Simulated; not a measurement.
# Ta2S4Sn2, a composed functional: a self-consistent calculation at fixed positions

Program: an electronic-structure code (development build), plane waves with its own PAW datasets. The cell is a known structure type with other elements put in, at an estimated volume, with no exact symmetry. It was generated, and needn't be a real material.

## Input

Lengths are in Å, energies in eV and positions fractional. Keys for the starting density, mixing and convergence are left out.

```yaml
crystal:
  lattice:
    - [1.65682533, 2.79139228, -0.01643058]
    - [-1.64375111, 2.7838432, 0.02210652]
    - [-0.20324665, 0.01728579, 16.71498752]
  atoms:
    - { symbol: Ta, position: [0.334888, 0.341577, 0.242757] }
    - { symbol: Ta, position: [0.702693, 0.656318, 0.750561] }
    - { symbol: S, position: [0.003896, 0.976957, 0.163294] }
    - { symbol: S, position: [0.954146, 0.946848, 0.65481] }
    - { symbol: S, position: [0.003179, 0.97744, 0.335468] }
    - { symbol: S, position: [0.023897, 0.000873, 0.843496] }
    - { symbol: Sn, position: [0.982423, 0.972876, 0.001899] }
    - { symbol: Sn, position: [0.998227, 0.938829, 0.505878] }
kpoints:
  mp_grid: { grid: [6, 6, 1], shift: [0.0, 0.5, 0.5] }
magnetization:
  spin_polarized: false
scf:
  occupations: { method: cold, width: 0.0568 }
  lower_state_search: "off"
hamiltonian:
  pseudopotentials: { kind: paw }
  xc: { exchange: { b88: 0.84, rpw86: 0.16 }, correlation: lyp }
basis:
  ecutwfc: 420
```

## Result

- Free energy: -35651.5100 eV per cell, -4456.4388 eV per atom (its zero depends on the PAW datasets)
- Energy extrapolated to zero smearing: -35651.5101 eV per cell
- Valence electrons: 78
- k-points at the start of the run: 18
- Spin: not polarised

Electrons near each atom are the smooth valence density's integral over a sphere (radii in Å: Ta 1.40, S 1.32, Sn 1.40). The spheres may overlap, only waves up to 11 Å⁻¹ are summed, and the values aren't ionic charges.

| Atom | Electrons |
|---|---|
| Ta 1 | 11.81 |
| Ta 2 | 11.57 |
| S 3 | 5.93 |
| S 4 | 5.75 |
| S 5 | 5.64 |
| S 6 | 5.66 |
| Sn 7 | 12.22 |
| Sn 8 | 12.24 |

Long-wave Fourier components of the smooth valence density, as the integral over the cell of the density times exp(-iG·r), in electrons:

| h k l | d, Å | Re | Im |
|---|---|---|---|
| 0 0 1 | 16.711 | 0.62 | 0.02 |
| 0 0 2 | 8.356 | -6.98 | -2.29 |
| 0 0 3 | 5.571 | -1.47 | 2.23 |
| 0 0 4 | 4.178 | 28.0 | -0.70 |
| 0 0 5 | 3.342 | 2.02 | 0.76 |
| 1 0 0 | 2.845 | 20.0 | 1.71 |
| 0 1 0 | 2.834 | 17.5 | 5.61 |
| 1 0 -1 | 2.814 | 11.3 | -1.30 |
| 0 1 1 | 2.804 | -9.93 | -2.34 |
| 1 0 1 | 2.796 | -11.5 | 1.20 |
| 1 1 0 | 2.788 | 16.6 | 7.38 |
| 0 0 6 | 2.785 | 12.4 | -3.49 |
| 0 1 -1 | 2.784 | 10.5 | -2.09 |
| 1 1 1 | 2.751 | 9.81 | -2.95 |

This state isn't known to be the ground state.
